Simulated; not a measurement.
# Tb2NiCuSb4, LDA: a self-consistent calculation at fixed positions

Program: an electronic-structure code (development build), plane waves with its own PAW datasets. The cell is a crystal's, with a point defect. It was generated, and needn't be a real material.

## Input

Lengths are in Å, energies in eV and positions fractional. Keys for the starting density, mixing and convergence are left out.

```yaml
crystal:
  lattice:
    - [4.394858, -0.00967, -0.004028]
    - [-0.00967, 4.367103, 0.009801]
    - [-0.009357, 0.02277, 10.153505]
  atoms:
    - { symbol: Tb, position: [0.267549, 0.29832, 0.740313], spin: 6.0 }
    - { symbol: Tb, position: [0.760628, 0.757608, 0.24755], spin: 6.0 }
    - { symbol: Ni, position: [0.793488, 0.236275, 0.021969], spin: 2.0 }
    - { symbol: Cu, position: [0.226414, 0.778366, 0.978296], spin: 1.0 }
    - { symbol: Sb, position: [0.763642, 0.23325, 0.490038] }
    - { symbol: Sb, position: [0.242673, 0.740382, 0.529862] }
    - { symbol: Sb, position: [0.278777, 0.244041, 0.178937] }
    - { symbol: Sb, position: [0.7814, 0.770987, 0.835537] }
kpoints:
  mp_grid: { grid: [4, 4, 2], shift: [0.5, 0.5, 0.0] }
magnetization:
  spin_polarized: true
  magnetic_field: -20.79
scf:
  occupations: { method: fermi_dirac }
hamiltonian:
  pseudopotentials: { kind: paw }
  xc: lda
basis:
  ecutwfc: 420
```

## Result

- Free energy: -57143.7656 eV per cell, -7142.9707 eV per atom (its zero depends on the PAW datasets)
- Energy extrapolated to zero smearing: -57143.4489 eV per cell
- Valence electrons: 135
- k-points at the start of the run: 16
- Spin: collinear
- Total spin moment of the cell: about -11.6 μB

Electrons near each atom are the smooth valence density's integral over a sphere (radii in Å: Tb 1.40, Ni 1.38, Cu 1.40, Sb 1.40). The spheres may overlap, only waves up to 11 Å⁻¹ are summed, and the values aren't ionic charges. The spin moments are the program's own, from other spheres that don't overlap.

| Atom | Electrons | Spin moment, μB |
|---|---|---|
| Tb 1 | 16.78 | -5.78 |
| Tb 2 | 16.73 | -5.79 |
| Ni 3 | 17.38 | -0.02 |
| Cu 4 | 18.45 | 0.00 |
| Sb 5 | 13.11 | 0.03 |
| Sb 6 | 13.15 | 0.02 |
| Sb 7 | 13.18 | 0.01 |
| Sb 8 | 13.21 | 0.01 |

Long-wave Fourier components of the smooth valence density, as its integral over the cell times exp(-iG·r), in electrons:

| h k l | d, Å | Re | Im |
|---|---|---|---|
| 0 0 1 | 10.153 | 20.2 | 1.22 |
| 0 0 2 | 5.077 | 11.3 | -3.89 |
| 1 0 0 | 4.395 | 7.74 | -1.39 |
| 0 1 0 | 4.367 | 3.07 | 1.33 |
| 1 0 -1 | 4.036 | -10.3 | -0.49 |
| 1 0 1 | 4.030 | 21.1 | 1.43 |
| 0 1 1 | 4.018 | 5.83 | -1.26 |
| 0 1 -1 | 4.005 | 3.86 | 6.69 |
| 0 0 3 | 3.385 | -8.07 | 6.53 |
| 1 0 -2 | 3.326 | 21.5 | -2.04 |
| 1 0 2 | 3.320 | -5.84 | 3.27 |
| 0 1 2 | 3.318 | -13.7 | 3.05 |
| 0 1 -2 | 3.303 | 26.6 | -0.99 |
| 1 -1 0 | 3.105 | -3.71 | 1.51 |

This state isn't known to be the ground state. An open f shell has many self-consistent states, and a run often ends in a higher one.
